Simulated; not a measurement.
# ZnCuRb3, r2SCAN: a self-consistent calculation at fixed positions

Program: an electronic-structure code (development build), plane waves with its own PAW datasets. The cell is a known structure type with other elements put in, at an estimated volume. It was generated, and needn't be a real material.

## Input

Lengths are in Å, energies in eV and positions fractional. Keys for the starting density, mixing and convergence are left out.

```yaml
crystal:
  lattice:
    - [5.209934, 0.0, 0.0]
    - [0.0, 5.209934, 0.0]
    - [0.0, 0.0, 5.209934]
  atoms:
    - { symbol: Zn, position: [0.5, 0.5, 0.5] }
    - { symbol: Cu, position: [0.0, 0.0, 0.0] }
    - { symbol: Rb, position: [0.5, 0.5, 0.0] }
    - { symbol: Rb, position: [0.0, 0.5, 0.5] }
    - { symbol: Rb, position: [0.5, 0.0, 0.5] }
kpoints:
  mp_grid: { grid: [4, 4, 4], shift: [0.5, 0.5, 0.5] }
magnetization:
  spin_polarized: false
scf:
  occupations: { method: gaussian, width: 0.0214 }
  lower_state_search: "off"
hamiltonian:
  pseudopotentials: { kind: paw }
  xc: r2scan
basis:
  ecutwfc: 500
```

## Result

- Free energy: -19783.5028 eV per cell, -3956.7006 eV per atom (its zero depends on the PAW datasets)
- Energy extrapolated to zero smearing: -19783.4987 eV per cell
- Valence electrons: 58
- k-points at the start of the run: 4
- Spin: not polarised

Electrons near each atom are the smooth valence density's integral over a sphere (radii in Å: Zn 1.40, Cu 1.40, Rb 1.40). The spheres may overlap, only waves up to 11 Å⁻¹ are summed, and the values aren't ionic charges.

| Atom | Electrons |
|---|---|
| Zn 1 | 11.60 |
| Cu 2 | 18.15 |
| Rb 3 | 7.64 |
| Rb 4 | 7.64 |
| Rb 5 | 7.64 |

Long-wave Fourier components of the smooth valence density, as its integral over the cell times exp(-iG·r), in electrons:

| h k l | d, Å | Re | Im |
|---|---|---|---|
| 0 0 1 | 5.210 | 0.17 | 0.00 |
| 0 1 0 | 5.210 | 0.17 | 0.00 |
| 1 0 0 | 5.210 | 0.17 | 0.00 |
| 0 1 1 | 3.684 | 20.2 | 0.00 |
| 0 1 -1 | 3.684 | 20.2 | 0.00 |
| 1 0 1 | 3.684 | 20.2 | 0.00 |
| 1 0 -1 | 3.684 | 20.2 | 0.00 |
| 1 1 0 | 3.684 | 20.2 | 0.00 |
| 1 -1 0 | 3.684 | 20.2 | 0.00 |
| 1 1 1 | 3.008 | 18.6 | 0.00 |
| 1 1 -1 | 3.008 | 18.6 | 0.00 |
| 1 -1 1 | 3.008 | 18.6 | 0.00 |
| 1 -1 -1 | 3.008 | 18.6 | 0.00 |
| 0 0 2 | 2.605 | 31.5 | 0.00 |

This state isn't known to be the ground state.
